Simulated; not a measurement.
# NaIn, r2SCAN: a self-consistent calculation at fixed positions

Program: an electronic-structure code (development build), plane waves with its own PAW datasets. The cell is a known structure type with other elements put in, at an estimated volume. It was generated, and needn't be a real material.

## Input

Lengths are in Å, energies in eV and positions fractional. Keys for the starting density, mixing and convergence are left out.

```yaml
crystal:
  lattice:
    - [0.0, 2.791152, 2.791152]
    - [2.791152, 0.0, 2.791152]
    - [2.791152, 2.791152, 0.0]
  atoms:
    - { symbol: Na, position: [0.0, 0.0, 0.0] }
    - { symbol: In, position: [0.5, 0.5, 0.5] }
kpoints:
  mp_grid: { grid: [6, 6, 6], shift: [0.0, 0.0, 0.0] }
magnetization:
  spin_polarized: false
scf:
  occupations: { method: fermi_dirac, width: 0.041 }
  lower_state_search: "off"
hamiltonian:
  pseudopotentials: { kind: paw }
  xc: r2scan
basis:
  ecutwfc: 500
```

## Result

- Free energy: -7099.5150 eV per cell, -3549.7575 eV per atom (its zero depends on the PAW datasets)
- Energy extrapolated to zero smearing: -7099.5125 eV per cell
- Valence electrons: 22
- k-points at the start of the run: 16
- Spin: not polarised

Electrons near each atom are the smooth valence density's integral over a sphere (radii in Å: Na 1.40, In 1.40). The spheres may overlap, only waves up to 11 Å⁻¹ are summed, and the values aren't ionic charges.

| Atom | Electrons |
|---|---|
| Na 1 | 8.58 |
| In 2 | 11.51 |

Long-wave Fourier components of the smooth valence density, as the integral over the cell of the density times exp(-iG·r), in electrons:

| h k l | d, Å | Re | Im |
|---|---|---|---|
| 0 1 0 | 3.223 | -1.19 | 0.00 |
| 1 0 0 | 3.223 | -1.19 | 0.00 |
| 0 0 1 | 3.223 | -1.19 | 0.00 |
| 1 1 1 | 3.223 | -1.19 | 0.00 |
| 0 1 1 | 2.791 | 13.4 | 0.00 |
| 1 0 1 | 2.791 | 13.4 | 0.00 |
| 1 1 0 | 2.791 | 13.4 | 0.00 |
| 1 -1 0 | 1.974 | 9.94 | 0.00 |
| 0 1 -1 | 1.974 | 9.94 | 0.00 |
| 1 0 -1 | 1.974 | 9.94 | 0.00 |
| 1 2 1 | 1.974 | 9.94 | 0.00 |
| 2 1 1 | 1.974 | 9.94 | 0.00 |
| 1 1 2 | 1.974 | 9.94 | 0.00 |
| 0 2 1 | 1.683 | 1.02 | 0.00 |

This state isn't known to be the ground state.
